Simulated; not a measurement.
# AuEu3O6, r2SCAN: a self-consistent calculation at fixed positions

Program: an electronic-structure code (development build), plane waves with its own PAW datasets. The cell is strained, with displaced atoms. It was generated, and needn't be a real material.

## Input

Lengths are in Å, energies in eV and positions fractional. Keys for the starting density, mixing and convergence are left out.

```yaml
crystal:
  lattice:
    - [3.694507, -0.000362, 0.020137]
    - [-0.089438, 5.462328, 0.061932]
    - [-1.543709, -0.048327, 6.824274]
  atoms:
    - { symbol: Au, position: [0.022433, 0.992185, 0.000559] }
    - { symbol: Eu, position: [0.424913, 0.463649, 0.251601] }
    - { symbol: Eu, position: [0.63401, 0.554667, 0.751154] }
    - { symbol: O, position: [0.156219, 0.281803, 0.890831] }
    - { symbol: O, position: [0.867914, 0.67794, 0.116529] }
    - { symbol: O, position: [0.451654, 0.717272, 0.459272] }
    - { symbol: O, position: [0.508438, 0.240405, 0.50959] }
    - { symbol: O, position: [0.146747, 0.779656, 0.800282] }
    - { symbol: O, position: [0.8339, 0.213923, 0.218953] }
    - { symbol: Eu, position: [0.050631, 0.96353, 0.514674] }
kpoints:
  mp_grid: { grid: [5, 4, 3], shift: [0.0, 0.5, 0.5] }
magnetization:
  spin_polarized: false
scf:
  occupations: { method: fermi_dirac, width: 0.062 }
hamiltonian:
  pseudopotentials: { kind: paw }
  xc: r2scan
basis:
  ecutwfc: 500
```

## Result

- Free energy: -42903.2431 eV per cell, -4290.3243 eV per atom (its zero depends on the PAW datasets)
- Energy extrapolated to zero smearing: -42903.2379 eV per cell
- Valence electrons: 106
- k-points at the start of the run: 30
- Spin: not polarised

Electrons near each atom are the smooth valence density's integral over a sphere (radii in Å: Au 1.40, Eu 1.40, O 0.95). The spheres may overlap, only waves up to 11 Å⁻¹ are summed, and the values aren't ionic charges.

| Atom | Electrons |
|---|---|
| Au 1 | 18.34 |
| Eu 2 | 15.14 |
| Eu 3 | 14.86 |
| O 4 | 5.74 |
| O 5 | 5.70 |
| O 6 | 5.89 |
| O 7 | 5.75 |
| O 8 | 5.84 |
| O 9 | 5.68 |
| Eu 10 | 14.89 |

Long-wave Fourier components of the smooth valence density, as its integral over the cell times exp(-iG·r), in electrons:

| h k l | d, Å | Re | Im |
|---|---|---|---|
| 0 0 1 | 6.833 | 2.63 | -0.30 |
| 0 1 0 | 5.463 | 1.01 | 4.78 |
| 0 1 1 | 4.276 | -7.69 | 0.85 |
| 0 1 -1 | 4.258 | 10.4 | -3.96 |
| 1 0 0 | 3.607 | 8.09 | -3.44 |
| 1 0 -1 | 3.518 | 18.5 | -2.13 |
| 0 0 2 | 3.416 | 4.17 | 1.03 |
| 1 -1 0 | 3.031 | 35.1 | -10.8 |
| 1 1 0 | 2.990 | 33.9 | -3.70 |
| 1 -1 -1 | 2.981 | -4.00 | 0.58 |
| 1 0 1 | 2.940 | 16.8 | 5.43 |
| 1 1 -1 | 2.935 | -16.9 | 2.47 |
| 0 1 2 | 2.902 | 37.3 | -0.30 |
| 0 1 -2 | 2.891 | 33.6 | 2.39 |

This state isn't known to be the ground state.
